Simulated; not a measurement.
# O6NbLaBa2, a composed functional: a self-consistent calculation at fixed positions

Program: an electronic-structure code (development build), plane waves with its own PAW datasets. The cell is strained, with displaced atoms. It was generated, and needn't be a real material.

## Input

Lengths are in Å, energies in eV and positions fractional. Keys for the starting density, mixing and convergence are left out.

```yaml
crystal:
  lattice:
    - [2.870484, 3.092102, 4.468569]
    - [2.931766, -2.923808, 4.306028]
    - [2.930743, 2.861991, -4.313453]
  atoms:
    - { symbol: O, position: [0.233268, 0.601046, 0.308968] }
    - { symbol: O, position: [0.764438, 0.378036, 0.684405] }
    - { symbol: Nb, position: [0.503225, 0.526694, 0.012536] }
    - { symbol: La, position: [0.983349, 0.527168, 0.50399] }
    - { symbol: Ba, position: [0.759712, 0.98552, 0.218454] }
    - { symbol: Ba, position: [0.204205, 0.012205, 0.773185] }
    - { symbol: O, position: [0.272802, 0.99582, 0.210015] }
    - { symbol: O, position: [0.267903, 0.53574, 0.750326] }
    - { symbol: O, position: [0.798869, 0.02328, 0.791535] }
    - { symbol: O, position: [0.78784, 0.405135, 0.177041] }
kpoints:
  mp_grid: { grid: [2, 3, 2], shift: [0, 0, 0] }
magnetization:
  spin_polarized: false
scf:
  occupations: { method: gaussian, width: 0.0164 }
hamiltonian:
  pseudopotentials: { kind: paw }
  xc:
    exchange: hjs_pbesol
    correlation: pbesol
    exx: { coeff: 0.167, omega: 0.203 }
basis:
  ecutwfc: 420
```

## Result

The hybrid ran on the mesh above. Its free energy and density were then corrected to a 4×4×4 mesh, by adding the change that a PBEsol run showed between the two meshes.

- Free energy: -25834.3152 eV per cell, -2583.4315 eV per atom (its zero depends on the PAW datasets)
- Valence electrons: 80
- k-points at the start of the run: 8
- Spin: not polarised

Electrons near each atom are the smooth valence density's integral over a sphere (radii in Å: O 0.95, Nb 1.40, La 1.40, Ba 1.40). The spheres may overlap, only waves up to 11 Å⁻¹ are summed, and the values aren't ionic charges.

| Atom | Electrons |
|---|---|
| O 1 | 5.67 |
| O 2 | 5.68 |
| Nb 3 | 11.58 |
| La 4 | 8.66 |
| Ba 5 | 7.38 |
| Ba 6 | 7.48 |
| O 7 | 5.72 |
| O 8 | 5.71 |
| O 9 | 5.77 |
| O 10 | 5.79 |

Long-wave Fourier components of the smooth valence density, as its integral over the cell times exp(-iG·r), in electrons:

| h k l | d, Å | Re | Im |
|---|---|---|---|
| 1 0 0 | 5.085 | 2.61 | 0.85 |
| 0 0 1 | 4.890 | 5.48 | 0.09 |
| 1 1 0 | 4.857 | 15.2 | -1.16 |
| 0 1 -1 | 4.839 | -0.76 | -0.59 |
| 1 1 -1 | 4.386 | 14.7 | -8.17 |
| 0 1 0 | 4.239 | -11.0 | -0.34 |
| 1 0 1 | 4.154 | -13.6 | 4.43 |
| 1 0 -1 | 3.115 | -9.02 | -0.24 |
| 2 1 0 | 3.065 | -8.61 | 3.20 |
| 1 -1 1 | 3.004 | 8.21 | 4.81 |
| 1 2 -1 | 2.985 | -10.7 | -0.12 |
| 0 1 -2 | 2.970 | -7.51 | -0.96 |
| 1 1 1 | 2.931 | 6.30 | -0.08 |
| 2 1 -1 | 2.686 | -4.15 | 0.91 |

This state isn't known to be the ground state.
